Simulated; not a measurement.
# OsCl, a composed functional: a self-consistent calculation at fixed positions

Program: an electronic-structure code (development build), plane waves with its own PAW datasets. The cell is a known structure type with other elements put in, then strained and with its atoms displaced. It was generated, and needn't be a real material.

## Input

Lengths are in Å, energies in eV and positions fractional. Keys for the starting density, mixing and convergence are left out.

```yaml
crystal:
  lattice:
    - [-2.847398, 3.171699, -0.104197]
    - [2.78, -0.174575, 3.077595]
    - [2.527506, 2.87094, 0.058856]
  atoms:
    - { symbol: Os, position: [0.044422, 0.944258, 0.114686] }
    - { symbol: Cl, position: [0.504123, 0.038603, 0.5117] }
kpoints:
  mp_grid: { grid: [5, 6, 6], shift: [0.5, 0.5, 0.5] }
magnetization:
  spin_polarized: false
scf:
  occupations: { method: methfessel_paxton, width: 0.069 }
  lower_state_search: "off"
hamiltonian:
  pseudopotentials: { kind: paw }
  xc: { exchange: { b88: 0.56, pbe: 0.44 }, correlation: lda }
basis:
  ecutwfc: 420
```

## Result

- Free energy: -12590.1773 eV per cell, -6295.0887 eV per atom (its zero depends on the PAW datasets)
- Energy extrapolated to zero smearing: -12590.1775 eV per cell
- Valence electrons: 23
- k-points at the start of the run: 90
- Spin: not polarised

Electrons near each atom are the smooth valence density's integral over a sphere (radii in Å: Os 1.40, Cl 1.28). The spheres may overlap, only waves up to 11 Å⁻¹ are summed, and the values aren't ionic charges.

| Atom | Electrons |
|---|---|
| Os 1 | 14.32 |
| Cl 2 | 6.16 |

Long-wave Fourier components of the smooth valence density, as its integral over the cell times exp(-iG·r), in electrons:

| h k l | d, Å | Re | Im |
|---|---|---|---|
| 1 -1 0 | 3.546 | 4.36 | -7.14 |
| 1 0 0 | 3.367 | 5.77 | -2.72 |
| 0 1 1 | 3.259 | 5.55 | -2.38 |
| 0 0 1 | 3.155 | 3.48 | -6.05 |
| 1 0 1 | 3.007 | 8.34 | -8.03 |
| 0 1 0 | 2.992 | 11.8 | 2.29 |
| 1 -1 -1 | 2.672 | 10.7 | 1.53 |
| 1 -1 1 | 2.132 | 2.93 | -5.46 |
| 2 -1 0 | 2.114 | 5.18 | -4.26 |
| 1 1 1 | 2.110 | 6.20 | -4.08 |
| 1 -2 -1 | 2.055 | 6.61 | -0.65 |
| 1 0 -1 | 1.936 | 5.71 | 2.17 |
| 0 1 2 | 1.898 | 3.26 | -4.68 |
| 2 -1 1 | 1.870 | -1.32 | -4.65 |

This state isn't known to be the ground state.
